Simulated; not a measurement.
# Bi2Sr2Se8B2, RPBE: a self-consistent calculation at fixed positions

Program: an electronic-structure code (development build), plane waves with its own PAW datasets. The cell is a known structure type with other elements put in, at an estimated volume. It was generated, and needn't be a real material.

## Input

Lengths are in Å, energies in eV and positions fractional. Keys for the starting density, mixing and convergence are left out.

```yaml
crystal:
  lattice:
    - [0.0, 6.479227, 0.0]
    - [7.774719, -3.239613, 0.0]
    - [1.577341, 0.0, -7.681458]
  atoms:
    - { symbol: Bi, position: [0.4535, 0.907, 0.2573] }
    - { symbol: Bi, position: [0.5465, 0.093, 0.7427] }
    - { symbol: Sr, position: [0.81908, 0.63816, 0.69226] }
    - { symbol: Sr, position: [0.18092, 0.36184, 0.30774] }
    - { symbol: Se, position: [0.3411, 0.6822, 0.5497] }
    - { symbol: Se, position: [0.6589, 0.3178, 0.4503] }
    - { symbol: Se, position: [0.9657, 0.9314, 0.3195] }
    - { symbol: Se, position: [0.0343, 0.0686, 0.6805] }
    - { symbol: Se, position: [0.61098, 0.71916, 0.0688] }
    - { symbol: Se, position: [0.89182, 0.28084, 0.9312] }
    - { symbol: Se, position: [0.38902, 0.28084, 0.9312] }
    - { symbol: Se, position: [0.10818, 0.71916, 0.0688] }
    - { symbol: B, position: [0.8969, 0.7938, 0.1556] }
    - { symbol: B, position: [0.1031, 0.2062, 0.8444] }
kpoints:
  mp_grid: { grid: [3, 3, 3], shift: [0.0, 0.5, 0.0] }
magnetization:
  spin_polarized: false
scf:
  occupations: { method: cold, width: 0.0177 }
  lower_state_search: "off"
hamiltonian:
  pseudopotentials: { kind: paw }
  xc: rpbe
basis:
  ecutwfc: 420
```

## Result

- Free energy: -76050.6997 eV per cell, -5432.1928 eV per atom (its zero depends on the PAW datasets)
- Energy extrapolated to zero smearing: -76050.6997 eV per cell
- Valence electrons: 184
- k-points at the start of the run: 10
- Spin: not polarised

Electrons near each atom are the smooth valence density's integral over a sphere (radii in Å: Bi 1.40, Sr 1.40, Se 1.40, B 1.15). The spheres may overlap, only waves up to 11 Å⁻¹ are summed, and the values aren't ionic charges.

| Atom | Electrons |
|---|---|
| Bi 1 | 12.71 |
| Bi 2 | 12.71 |
| Sr 3 | 7.89 |
| Sr 4 | 7.89 |
| Se 5 | 15.00 |
| Se 6 | 15.00 |
| Se 7 | 15.31 |
| Se 8 | 15.31 |
| Se 9 | 15.27 |
| Se 10 | 15.27 |
| Se 11 | 15.27 |
| Se 12 | 15.27 |
| B 13 | 3.40 |
| B 14 | 3.40 |

Long-wave Fourier components of the smooth valence density, as its integral over the cell times exp(-iG·r), in electrons:

| h k l | d, Å | Re | Im |
|---|---|---|---|
| 0 0 1 | 7.681 | 8.77 | 0.00 |
| 0 1 0 | 7.616 | 15.9 | 0.00 |
| 0 1 1 | 6.051 | 26.6 | 0.00 |
| 1 0 0 | 5.962 | -0.49 | 0.00 |
| 1 -1 0 | 5.962 | -0.49 | 0.00 |
| 0 1 -1 | 4.935 | -37.5 | 0.00 |
| 1 -1 -1 | 4.901 | 0.45 | 0.00 |
| 1 0 1 | 4.901 | 0.45 | 0.00 |
| 1 0 -1 | 4.540 | 6.98 | 0.00 |
| 1 -1 1 | 4.540 | 6.98 | 0.00 |
| 1 1 0 | 3.996 | 19.4 | 0.00 |
| 1 -2 0 | 3.996 | 19.4 | 0.00 |
| 0 0 2 | 3.841 | 7.21 | 0.00 |
| 0 2 0 | 3.808 | -43.6 | 0.00 |

This state isn't known to be the ground state.
